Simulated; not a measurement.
# Ga2Se4Au, r2SCAN: a self-consistent calculation at fixed positions

Program: an electronic-structure code (development build), plane waves with its own PAW datasets. The cell is a known structure type with other elements put in, at an estimated volume. It was generated, and needn't be a real material.

## Input

Lengths are in Å, energies in eV and positions fractional. Keys for the starting density, mixing and convergence are left out.

```yaml
crystal:
  lattice:
    - [0.0, 5.556441, 0.0]
    - [5.556441, 0.0, 0.0]
    - [2.77822, 2.77822, -5.240458]
  atoms:
    - { symbol: Ga, position: [0.75, 0.25, 0.5] }
    - { symbol: Se, position: [0.375, 0.375, 0.75] }
    - { symbol: Se, position: [0.625, 0.125, 0.25] }
    - { symbol: Se, position: [0.875, 0.875, 0.75] }
    - { symbol: Se, position: [0.125, 0.625, 0.25] }
    - { symbol: Ga, position: [0.5, 0.5, 0.0] }
    - { symbol: Au, position: [0.0, 0.0, 0.0] }
kpoints:
  mp_grid: { grid: [4, 4, 4], shift: [0.0, 0.0, 0.5] }
magnetization:
  spin_polarized: false
scf:
  occupations: { method: fermi_dirac }
  lower_state_search: "off"
hamiltonian:
  pseudopotentials: { kind: paw }
  xc: r2scan
basis:
  ecutwfc: 500
```

## Result

- Free energy: -42658.6084 eV per cell, -6094.0869 eV per atom (its zero depends on the PAW datasets)
- Energy extrapolated to zero smearing: -42658.5441 eV per cell
- Valence electrons: 109
- k-points at the start of the run: 12
- Spin: not polarised

Electrons near each atom are the smooth valence density's integral over a sphere (radii in Å: Ga 1.40, Se 1.40, Au 1.40). The spheres may overlap, only waves up to 11 Å⁻¹ are summed, and the values aren't ionic charges.

| Atom | Electrons |
|---|---|
| Ga 1 | 12.34 |
| Se 2 | 15.29 |
| Se 3 | 15.29 |
| Se 4 | 15.29 |
| Se 5 | 15.29 |
| Ga 6 | 12.33 |
| Au 7 | 18.28 |

Long-wave Fourier components of the smooth valence density, as its integral over the cell times exp(-iG·r), in electrons:

| h k l | d, Å | Re | Im |
|---|---|---|---|
| 0 0 1 | 5.240 | 15.9 | 0.00 |
| 0 1 1 | 4.909 | 4.62 | 10.9 |
| 1 0 1 | 4.909 | 4.62 | -10.9 |
| 0 1 0 | 4.909 | 4.62 | -10.9 |
| 1 0 0 | 4.909 | 4.62 | 10.9 |
| 1 1 1 | 3.929 | 14.0 | 0.00 |
| 1 -1 0 | 3.929 | 14.0 | 0.00 |
| 1 1 2 | 3.144 | 30.7 | -44.8 |
| 1 1 0 | 3.144 | 30.7 | 44.8 |
| 1 -1 1 | 3.144 | 30.7 | 44.8 |
| 1 -1 -1 | 3.144 | 30.7 | -44.8 |
| 0 1 2 | 2.958 | 2.62 | -8.84 |
| 0 1 -1 | 2.958 | 2.62 | 8.84 |
| 1 0 2 | 2.958 | 2.62 | 8.84 |

This state isn't known to be the ground state.
